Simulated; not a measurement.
# EuS, PBE +U with spin-orbit coupling: a self-consistent calculation at fixed positions

Program: an electronic-structure code (development build), plane waves with its own PAW datasets. The cell is a known structure type with other elements put in, at an estimated volume. It was generated, and needn't be a real material.

## Input

Lengths are in Å, energies in eV and positions fractional. Keys for the starting density, mixing and convergence are left out.

```yaml
crystal:
  lattice:
    - [0.0, 3.02506588, 3.02506588]
    - [3.02506588, 0.0, 3.02506588]
    - [3.02506588, 3.02506588, 0.0]
  atoms:
    - { symbol: Eu, position: [0.0, 0.0, 0.0] }
    - { symbol: S, position: [0.5, 0.5, 0.5] }
kpoints:
  mp_grid: { grid: [5, 5, 5], shift: [0.0, 0.0, 0.0] }
magnetization:
  noncollinear: true
  spin_orbit: true
scf:
  occupations: { method: fermi_dirac, width: 0.0422 }
hamiltonian:
  pseudopotentials: { kind: paw_fr }
  xc: pbe
  hubbard:
    projectors: all-electron-ortho-atomic
    sites: [{ species: Eu, l: f, u_eff: 3.97 }]
basis:
  ecutwfc: 420
```

## Result

- Free energy: -9675.1349 eV per cell, -4837.5675 eV per atom (its zero depends on the PAW datasets)
- Energy extrapolated to zero smearing: -9675.1155 eV per cell
- Valence electrons: 23
- k-points at the start of the run: 63 (the crystal's symmetry wasn't imposed)
- Spin: spinor wavefunctions, with every site's spin moment under 0.01 μB

Electrons near each atom are the smooth valence density's integral over a sphere (radii in Å: Eu 1.40, S 1.32). The spheres may overlap, only waves up to 11 Å⁻¹ are summed, and the values aren't ionic charges.

| Atom | Electrons |
|---|---|
| Eu 1 | 14.62 |
| S 2 | 5.31 |

Eigenvalues of the Hubbard occupation matrices (spin and orbital together):

- Eu 1 4f: 0.01 0.01 0.01 0.01 0.01 0.01 0.24 0.24 1.00 1.00 1.00 1.00 1.00 1.00

Long-wave Fourier components of the smooth valence density, as its integral over the cell times exp(-iG·r), in electrons:

| h k l | d, Å | Re | Im |
|---|---|---|---|
| 0 0 1 | 3.493 | 7.48 | 0.00 |
| 0 1 0 | 3.493 | 7.48 | 0.00 |
| 1 0 0 | 3.493 | 7.48 | 0.00 |
| 1 1 1 | 3.493 | 7.48 | 0.00 |
| 0 1 1 | 3.025 | 12.4 | 0.00 |
| 1 0 1 | 3.025 | 12.4 | 0.00 |
| 1 1 0 | 3.025 | 12.4 | 0.00 |
| 0 1 -1 | 2.139 | 7.62 | 0.00 |
| 1 0 -1 | 2.139 | 7.62 | 0.00 |
| 1 1 2 | 2.139 | 7.62 | 0.00 |
| 1 2 1 | 2.139 | 7.62 | 0.00 |
| 1 -1 0 | 2.139 | 7.62 | 0.00 |
| 2 1 1 | 2.139 | 7.62 | 0.00 |
| 1 1 -1 | 1.824 | 4.65 | 0.00 |

A later search on this cell and these settings reached a state 3374 meV per atom lower, so the state above isn't the ground state.
